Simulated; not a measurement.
# Cu2Cl2O2, a composed functional: a self-consistent calculation at fixed positions

Program: an electronic-structure code (development build), plane waves with its own PAW datasets. The cell is a known structure type with other elements put in, at an estimated volume. It was generated, and needn't be a real material.

## Input

Lengths are in Å, energies in eV and positions fractional. Keys for the starting density, mixing and convergence are left out.

```yaml
crystal:
  lattice:
    - [3.739938, 0.0, 0.0]
    - [0.0, 3.265026, 0.0]
    - [0.0, 0.0, 7.826167]
  atoms:
    - { symbol: Cu, position: [0.0, 0.5, 0.1148], spin: 1.0 }
    - { symbol: Cu, position: [0.5, 0.0, 0.8852], spin: -1.0 }
    - { symbol: Cl, position: [0.0, 0.0, 0.3279] }
    - { symbol: Cl, position: [0.5, 0.5, 0.6721] }
    - { symbol: O, position: [0.0, 0.0, 0.9542] }
    - { symbol: O, position: [0.5, 0.5, 0.0458] }
kpoints:
  mp_grid: { grid: [5, 6, 3], shift: [0, 0, 0] }
magnetization:
  spin_polarized: true
scf:
  occupations: { method: fermi_dirac }
hamiltonian:
  pseudopotentials: { kind: paw }
  xc: { exchange: pbe, correlation: pbe, exx: { coeff: 0.17 } }
basis:
  ecutwfc: 420
```

## Result

- Free energy: -16540.2060 eV per cell, -2756.7010 eV per atom (its zero depends on the PAW datasets)
- Energy extrapolated to zero smearing: -16540.2058 eV per cell
- Valence electrons: 64
- k-points at the start of the run: 24
- Spin: collinear
- Total spin moment of the cell: about 0.0 μB

Electrons near each atom are the smooth valence density's integral over a sphere (radii in Å: Cu 1.40, Cl 1.28, O 0.95). The spheres may overlap, only waves up to 11 Å⁻¹ are summed, and the values aren't ionic charges. The spin moments are the program's own, from other spheres that don't overlap.

| Atom | Electrons | Spin moment, μB |
|---|---|---|
| Cu 1 | 18.98 | 0.93 |
| Cu 2 | 18.98 | -0.93 |
| Cl 3 | 6.17 | 0.26 |
| Cl 4 | 6.17 | -0.26 |
| O 5 | 5.64 | 0.12 |
| O 6 | 5.64 | -0.12 |

Long-wave Fourier components of the smooth valence density, as its integral over the cell times exp(-iG·r), in electrons:

| h k l | d, Å | Re | Im |
|---|---|---|---|
| 0 0 1 | 7.826 | 32.1 | 0.00 |
| 0 0 2 | 3.913 | 7.24 | 0.00 |
| 1 0 1 | 3.374 | 0.00 | -24.2 |
| 1 0 -1 | 3.374 | 0.00 | 24.2 |
| 0 1 1 | 3.013 | 0.00 | 15.3 |
| 0 1 -1 | 3.013 | 0.00 | -15.3 |
| 1 0 2 | 2.704 | 0.00 | -17.9 |
| 1 0 -2 | 2.704 | 0.00 | 17.9 |
| 0 0 3 | 2.609 | -4.24 | 0.00 |
| 0 1 2 | 2.507 | 0.00 | 34.5 |
| 0 1 -2 | 2.507 | 0.00 | -34.5 |
| 1 1 0 | 2.460 | -13.5 | 0.00 |
| 1 -1 0 | 2.460 | -13.5 | 0.00 |
| 1 1 1 | 2.346 | -14.1 | 0.00 |

This state isn't known to be the ground state.
